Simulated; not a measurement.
# Sb2La2Sc2O, a composed functional: a self-consistent calculation at fixed positions

Program: an electronic-structure code (development build), plane waves with its own PAW datasets. The cell is a known structure type with other elements put in, then strained and with its atoms displaced. It was generated, and needn't be a real material.

## Input

Lengths are in Å, energies in eV and positions fractional. Keys for the starting density, mixing and convergence are left out.

```yaml
crystal:
  lattice:
    - [0.000377, 4.60115, -0.063875]
    - [4.490227, 0.000377, 0.137041]
    - [1.972086, 2.428111, -8.936579]
  atoms:
    - { symbol: Sb, position: [0.118139, 0.132763, 0.752282] }
    - { symbol: Sb, position: [0.885285, 0.891663, 0.238985] }
    - { symbol: La, position: [0.314729, 0.329598, 0.365604] }
    - { symbol: La, position: [0.678275, 0.678478, 0.642183] }
    - { symbol: Sc, position: [0.507211, 0.012893, 0.001557] }
    - { symbol: Sc, position: [0.996781, 0.508877, 0.008421] }
    - { symbol: O, position: [0.506583, 0.500906, 0.99733] }
kpoints:
  mp_grid: { grid: [4, 4, 2], shift: [0.0, 0.5, 0.5] }
magnetization:
  spin_polarized: false
scf:
  occupations: { method: fermi_dirac }
  lower_state_search: "off"
hamiltonian:
  pseudopotentials: { kind: paw }
  xc:
    exchange: { pbe: { weight: 1.0, kappa: 1.016, mu: 0.1619 } }
    correlation: lda
basis:
  ecutwfc: 420
```

## Result

- Free energy: -30368.3301 eV per cell, -4338.3329 eV per atom (its zero depends on the PAW datasets)
- Energy extrapolated to zero smearing: -30368.2130 eV per cell
- Valence electrons: 80
- k-points at the start of the run: 16
- Spin: not polarised

Electrons near each atom are the smooth valence density's integral over a sphere (radii in Å: Sb 1.40, La 1.40, Sc 1.40, O 0.95). The spheres may overlap, only waves up to 11 Å⁻¹ are summed, and the values aren't ionic charges.

| Atom | Electrons |
|---|---|
| Sb 1 | 13.26 |
| Sb 2 | 13.27 |
| La 3 | 8.18 |
| La 4 | 8.18 |
| Sc 5 | 9.56 |
| Sc 6 | 9.53 |
| O 7 | 5.64 |

Long-wave Fourier components of the smooth valence density, as its integral over the cell times exp(-iG·r), in electrons:

| h k l | d, Å | Re | Im |
|---|---|---|---|
| 0 0 1 | 8.958 | 14.8 | -0.20 |
| 1 0 1 | 4.486 | 5.33 | 0.61 |
| 0 0 2 | 4.479 | -3.54 | -2.04 |
| 1 0 0 | 4.425 | 6.51 | 0.46 |
| 0 1 0 | 4.414 | 5.51 | -1.33 |
| 0 1 1 | 4.289 | 6.21 | -0.48 |
| 0 1 -1 | 3.696 | -8.12 | 1.02 |
| 1 0 2 | 3.695 | -8.88 | -1.03 |
| 1 0 -1 | 3.596 | -7.94 | 2.07 |
| 0 1 2 | 3.485 | -8.66 | -0.12 |
| 1 1 1 | 3.213 | 19.0 | -0.01 |
| 1 -1 0 | 3.208 | 18.9 | 0.73 |
| 1 -1 1 | 3.083 | -13.1 | -0.50 |
| 1 1 0 | 3.048 | -11.7 | 0.72 |

This state isn't known to be the ground state.
